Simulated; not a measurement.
# Ni2TiIn, a composed functional: a self-consistent calculation at fixed positions

Program: an electronic-structure code (development build), plane waves with its own PAW datasets. The cell is a known structure type with other elements put in, then strained and with its atoms displaced. It was generated, and needn't be a real material.

## Input

Lengths are in Å, energies in eV and positions fractional. Keys for the starting density, mixing and convergence are left out.

```yaml
crystal:
  lattice:
    - [0.010003, 3.025903, 3.207804]
    - [3.106848, 0.035383, 3.182424]
    - [3.200758, 3.094433, -0.058527]
  atoms:
    - { symbol: Ni, position: [0.280062, 0.283848, 0.196189], spin: 2.0 }
    - { symbol: Ni, position: [0.736503, 0.721958, 0.707083], spin: 2.0 }
    - { symbol: Ti, position: [0.381625, 0.607942, 0.507191], spin: 1.0 }
    - { symbol: In, position: [0.079238, 0.961134, 0.967276], spin: 0.0 }
kpoints:
  mp_grid: { grid: [5, 5, 5], shift: [0, 0, 0] }
magnetization:
  spin_polarized: true
scf:
  occupations: { method: fermi_dirac }
hamiltonian:
  pseudopotentials: { kind: paw }
  xc: { exchange: pbesol, correlation: pbesol, exx: { coeff: 0.284 } }
basis:
  ecutwfc: 420
```

## Result

- Free energy: -19662.0528 eV per cell, -4915.5132 eV per atom (its zero depends on the PAW datasets)
- Energy extrapolated to zero smearing: -19662.0491 eV per cell
- Valence electrons: 61
- k-points at the start of the run: 63
- Spin: collinear
- Total spin moment of the cell: about 1.1 μB

Electrons near each atom are the smooth valence density's integral over a sphere (radii in Å: Ni 1.38, Ti 1.40, In 1.40). The spheres may overlap, only waves up to 11 Å⁻¹ are summed, and the values aren't ionic charges. The spin moments are the program's own, from other spheres that don't overlap.

| Atom | Electrons | Spin moment, μB |
|---|---|---|
| Ni 1 | 17.67 | 0.80 |
| Ni 2 | 17.75 | 0.71 |
| Ti 3 | 10.96 | -0.19 |
| In 4 | 11.85 | 0.00 |

Long-wave Fourier components of the smooth valence density, as the integral over the cell of the density times exp(-iG·r), in electrons:

| h k l | d, Å | Re | Im |
|---|---|---|---|
| 0 0 1 | 3.706 | 1.34 | 2.54 |
| 1 1 1 | 3.618 | 8.96 | 1.42 |
| 1 0 0 | 3.597 | -2.34 | -9.57 |
| 0 1 0 | 3.561 | -3.58 | 7.39 |
| 1 1 0 | 3.223 | -11.2 | 0.35 |
| 0 1 1 | 3.147 | -13.8 | -9.36 |
| 1 0 1 | 3.041 | -13.6 | -4.36 |
| 1 0 -1 | 2.282 | 29.6 | -7.67 |
| 1 1 2 | 2.224 | 29.6 | 12.0 |
| 0 1 -1 | 2.223 | 30.8 | -9.98 |
| 1 2 1 | 2.223 | 29.1 | 2.08 |
| 2 1 1 | 2.201 | 28.5 | 4.56 |
| 1 -1 0 | 2.151 | 26.7 | 0.89 |
| 1 1 -1 | 1.955 | -7.33 | 0.16 |

This state isn't known to be the ground state.
